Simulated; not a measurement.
# Ti4Ge2, r2SCAN: a self-consistent calculation at fixed positions

Program: an electronic-structure code (development build), plane waves with its own PAW datasets. The cell is a known structure type with other elements put in, then strained and with its atoms displaced. It was generated, and needn't be a real material.

## Input

Lengths are in Å, energies in eV and positions fractional. Keys for the starting density, mixing and convergence are left out.

```yaml
crystal:
  lattice:
    - [4.427003, -0.052682, 0.072885]
    - [-2.259125, 3.782787, 0.013697]
    - [0.089286, 0.070923, 5.308711]
  atoms:
    - { symbol: Ti, position: [0.33054, 0.682169, 0.748814] }
    - { symbol: Ti, position: [0.673314, 0.329921, 0.264885] }
    - { symbol: Ge, position: [0.362475, 0.670805, 0.247032] }
    - { symbol: Ge, position: [0.65611, 0.324161, 0.768644] }
    - { symbol: Ti, position: [0.025074, 0.013573, 0.983947] }
    - { symbol: Ti, position: [0.009061, 0.014261, 0.489692] }
kpoints:
  mp_grid: { grid: [5, 5, 4], shift: [0.5, 0.5, 0.0] }
magnetization:
  spin_polarized: false
scf:
  occupations: { method: gaussian, width: 0.0274 }
  lower_state_search: "off"
hamiltonian:
  pseudopotentials: { kind: paw }
  xc: r2scan
basis:
  ecutwfc: 500
```

## Result

- Free energy: -18626.4246 eV per cell, -3104.4041 eV per atom (its zero depends on the PAW datasets)
- Energy extrapolated to zero smearing: -18626.4239 eV per cell
- Valence electrons: 76
- k-points at the start of the run: 51
- Spin: not polarised

Electrons near each atom are the smooth valence density's integral over a sphere (radii in Å: Ti 1.40, Ge 1.40). The spheres may overlap, only waves up to 11 Å⁻¹ are summed, and the values aren't ionic charges.

| Atom | Electrons |
|---|---|
| Ti 1 | 11.24 |
| Ti 2 | 11.22 |
| Ge 3 | 13.46 |
| Ge 4 | 13.49 |
| Ti 5 | 11.16 |
| Ti 6 | 11.12 |

Long-wave Fourier components of the smooth valence density, as its integral over the cell times exp(-iG·r), in electrons:

| h k l | d, Å | Re | Im |
|---|---|---|---|
| 0 0 1 | 5.305 | 0.60 | 0.33 |
| 1 -1 0 | 3.854 | -1.95 | 0.09 |
| 1 0 0 | 3.771 | -4.18 | -1.01 |
| 0 1 0 | 3.755 | -0.61 | -1.39 |
| 1 -1 1 | 3.141 | 5.39 | -2.51 |
| 1 0 1 | 3.137 | -2.89 | 0.55 |
| 0 1 1 | 3.105 | 3.84 | 0.80 |
| 1 -1 -1 | 3.095 | -5.88 | 0.27 |
| 0 1 -1 | 3.026 | -4.39 | -1.34 |
| 1 0 -1 | 3.014 | 1.97 | -1.53 |
| 0 0 2 | 2.652 | -18.1 | 5.07 |
| 1 0 2 | 2.214 | 22.7 | -0.98 |
| 2 -1 0 | 2.212 | 36.7 | -3.27 |
| 1 -2 0 | 2.202 | 37.0 | -0.01 |

This state isn't known to be the ground state.
